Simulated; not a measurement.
# O4Tl2K2, a composed functional: a self-consistent calculation at fixed positions

Program: an electronic-structure code (development build), plane waves with its own PAW datasets. The cell is a known structure type with other elements put in, then strained and with its atoms displaced. It was generated, and needn't be a real material.

## Input

Lengths are in Å, energies in eV and positions fractional. Keys for the starting density, mixing and convergence are left out.

```yaml
crystal:
  lattice:
    - [3.816561, 3.797513, -0.019274]
    - [3.748147, -3.729723, 0.070108]
    - [3.270964, 0.085027, -4.620714]
  atoms:
    - { symbol: O, position: [0.514859, 0.962104, 0.72851] }
    - { symbol: O, position: [0.087213, 0.454275, 0.770091] }
    - { symbol: O, position: [0.465235, 0.115457, 0.258532] }
    - { symbol: O, position: [0.87165, 0.525785, 0.270583] }
    - { symbol: Tl, position: [0.175619, 0.888021, 0.719934] }
    - { symbol: Tl, position: [0.847603, 0.156869, 0.268892] }
    - { symbol: K, position: [0.63329, 0.394434, 0.754131] }
    - { symbol: K, position: [0.36745, 0.62857, 0.252865] }
kpoints:
  mp_grid: { grid: [2, 2, 2], shift: [0, 0, 0] }
magnetization:
  spin_polarized: false
scf:
  occupations: { method: gaussian, width: 0.1371 }
hamiltonian:
  pseudopotentials: { kind: paw }
  xc:
    exchange: pbe
    correlation: pbe
    exx: { coeff: 0.272, omega: 0.115 }
basis:
  ecutwfc: 420
```

## Result

The hybrid ran on the mesh above. Its free energy and density were then corrected to a 4×4×4 mesh, by adding the change that a PBE run showed between the two meshes.

- Free energy: -28234.9022 eV per cell, -3529.3628 eV per atom (its zero depends on the PAW datasets)
- Valence electrons: 68
- k-points at the start of the run: 8
- Spin: not polarised

Electrons near each atom are the smooth valence density's integral over a sphere (radii in Å: O 0.95, Tl 1.40, K 1.40). The spheres may overlap, only waves up to 11 Å⁻¹ are summed, and the values aren't ionic charges.

| Atom | Electrons |
|---|---|
| O 1 | 5.74 |
| O 2 | 5.56 |
| O 3 | 5.65 |
| O 4 | 5.66 |
| Tl 5 | 11.49 |
| Tl 6 | 11.48 |
| K 7 | 8.08 |
| K 8 | 7.97 |

Long-wave Fourier components of the smooth valence density, as its integral over the cell times exp(-iG·r), in electrons:

| h k l | d, Å | Re | Im |
|---|---|---|---|
| 1 0 0 | 4.789 | -1.76 | -0.27 |
| 0 1 0 | 4.784 | 1.12 | -4.13 |
| 0 0 1 | 4.642 | -3.88 | -0.16 |
| 1 0 1 | 4.522 | 10.5 | -0.39 |
| 0 1 1 | 4.396 | -9.93 | 1.82 |
| 1 -1 0 | 3.762 | -19.2 | -3.30 |
| 1 1 1 | 3.756 | 1.41 | -1.06 |
| 1 1 0 | 3.102 | 6.98 | -3.74 |
| 1 -1 1 | 2.958 | 11.9 | 0.71 |
| 1 -1 -1 | 2.889 | -9.15 | 1.60 |
| 0 1 -1 | 2.790 | 2.85 | -2.31 |
| 1 1 2 | 2.767 | -6.54 | 1.67 |
| 1 0 -1 | 2.761 | -7.73 | 0.10 |
| 2 0 1 | 2.686 | 30.5 | -0.13 |

This state isn't known to be the ground state.
